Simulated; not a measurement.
# PBO4, a composed functional: a self-consistent calculation at fixed positions

Program: an electronic-structure code (development build), plane waves with its own PAW datasets. The cell is a slab in vacuum. It was generated, and needn't be a real material.

## Input

Lengths are in Å, energies in eV and positions fractional. Keys for the starting density, mixing and convergence are left out.

```yaml
crystal:
  lattice:
    - [4.456504, 0.0, 0.0]
    - [-2.033302, 3.844303, 0.0]
    - [0.0, 0.0, 13.336688]
  atoms:
    - { symbol: P, position: [0.756705, 0.15556, 0.153804] }
    - { symbol: B, position: [0.39749, 0.470971, 0.223746] }
    - { symbol: O, position: [0.636107, 0.349183, 0.227401] }
    - { symbol: O, position: [0.085667, 0.190042, 0.188439] }
    - { symbol: O, position: [0.492259, 0.759919, 0.152152] }
    - { symbol: O, position: [0.798968, 0.317172, 0.047171] }
kpoints:
  mp_grid: { grid: [5, 5, 1], shift: [0.5, 0.5, 0.0] }
magnetization:
  spin_polarized: false
scf:
  occupations: { method: fermi_dirac }
  lower_state_search: "off"
hamiltonian:
  pseudopotentials: { kind: paw }
  xc: { exchange: { pbe: 0.53, slater: 0.47 }, correlation: lyp }
basis:
  ecutwfc: 420
```

## Result

- Free energy: -3121.5241 eV per cell, -520.2540 eV per atom (its zero depends on the PAW datasets)
- Energy extrapolated to zero smearing: -3121.5233 eV per cell
- Valence electrons: 32
- k-points at the start of the run: 13
- Spin: not polarised

Electrons near each atom are the smooth valence density's integral over a sphere (radii in Å: P 1.39, B 1.15, O 0.95). The spheres may overlap, only waves up to 11 Å⁻¹ are summed, and the values aren't ionic charges.

| Atom | Electrons |
|---|---|
| P 1 | 9.76 |
| B 2 | 4.53 |
| O 3 | 6.05 |
| O 4 | 6.07 |
| O 5 | 5.92 |
| O 6 | 5.69 |

Long-wave Fourier components of the smooth valence density, as its integral over the cell times exp(-iG·r), in electrons:

| h k l | d, Å | Re | Im |
|---|---|---|---|
| 0 0 1 | 13.337 | 15.4 | -24.3 |
| 0 0 2 | 6.668 | -10.0 | -18.4 |
| 0 0 3 | 4.446 | -12.2 | 2.27 |
| 1 0 0 | 3.939 | -3.58 | 7.34 |
| 0 1 0 | 3.844 | -3.08 | -10.6 |
| 1 0 1 | 3.778 | 3.16 | 9.07 |
| 1 0 -1 | 3.778 | -3.97 | 1.18 |
| 1 -1 0 | 3.770 | -3.28 | 4.41 |
| 0 1 1 | 3.694 | -8.43 | -2.94 |
| 0 1 -1 | 3.694 | 6.22 | -6.82 |
| 1 -1 1 | 3.628 | -1.09 | 3.13 |
| 1 -1 -1 | 3.628 | -7.87 | 3.97 |
| 1 0 2 | 3.392 | 6.93 | 4.15 |
| 1 0 -2 | 3.392 | 0.67 | 0.26 |

This state isn't known to be the ground state.
